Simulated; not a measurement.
# La2O2I2, r2SCAN: a self-consistent calculation at fixed positions

Program: an electronic-structure code (development build), plane waves with its own PAW datasets. The cell matches entry 9009171 of the Crystallography Open Database, at 1.030 times its volume per atom.

## Input

Lengths are in Å, energies in eV and positions fractional. Keys for the starting density, mixing and convergence are left out.

```yaml
crystal:
  lattice:
    - [4.18576205, 0.0, 0.0]
    - [0.0, 4.18576205, 0.0]
    - [0.0, 0.0, 9.21796923]
  atoms:
    - { symbol: La, position: [0.0, 0.5, 0.135] }
    - { symbol: La, position: [0.5, 0.0, 0.865] }
    - { symbol: O, position: [0.0, 0.0, 0.0] }
    - { symbol: O, position: [0.5, 0.5, 0.0] }
    - { symbol: I, position: [0.0, 0.5, 0.66] }
    - { symbol: I, position: [0.5, 0.0, 0.34] }
kpoints:
  mp_grid: { grid: [4, 4, 2], shift: [0.5, 0.5, 0.0] }
magnetization:
  spin_polarized: false
scf:
  occupations: { method: fermi_dirac }
  lower_state_search: "off"
hamiltonian:
  pseudopotentials: { kind: paw }
  xc: r2scan
basis:
  ecutwfc: 500
```

## Result

- Free energy: -28735.7305 eV per cell, -4789.2884 eV per atom (its zero depends on the PAW datasets)
- Energy extrapolated to zero smearing: -28735.7305 eV per cell
- Valence electrons: 68
- k-points at the start of the run: 6
- Spin: not polarised

Electrons near each atom are the smooth valence density's integral over a sphere (radii in Å: La 1.40, O 0.95, I 1.40). The spheres may overlap, only waves up to 11 Å⁻¹ are summed, and the values aren't ionic charges.

| Atom | Electrons |
|---|---|
| La 1 | 8.15 |
| La 2 | 8.15 |
| O 3 | 5.70 |
| O 4 | 5.70 |
| I 5 | 15.15 |
| I 6 | 15.15 |

Long-wave Fourier components of the smooth valence density, as its integral over the cell times exp(-iG·r), in electrons:

| h k l | d, Å | Re | Im |
|---|---|---|---|
| 0 0 1 | 9.218 | 7.36 | 0.00 |
| 0 0 2 | 4.609 | -2.05 | 0.00 |
| 0 1 1 | 3.811 | 0.00 | -12.2 |
| 0 1 -1 | 3.811 | 0.00 | 12.2 |
| 1 0 1 | 3.811 | 0.00 | 12.2 |
| 1 0 -1 | 3.811 | 0.00 | -12.2 |
| 0 1 2 | 3.099 | 0.00 | 27.3 |
| 0 1 -2 | 3.099 | 0.00 | -27.3 |
| 1 0 2 | 3.099 | 0.00 | -27.3 |
| 1 0 -2 | 3.099 | 0.00 | 27.3 |
| 0 0 3 | 3.073 | 22.8 | 0.00 |
| 1 1 0 | 2.960 | -18.7 | 0.00 |
| 1 -1 0 | 2.960 | -18.7 | 0.00 |
| 1 1 1 | 2.818 | 14.2 | 0.00 |

This state isn't known to be the ground state.
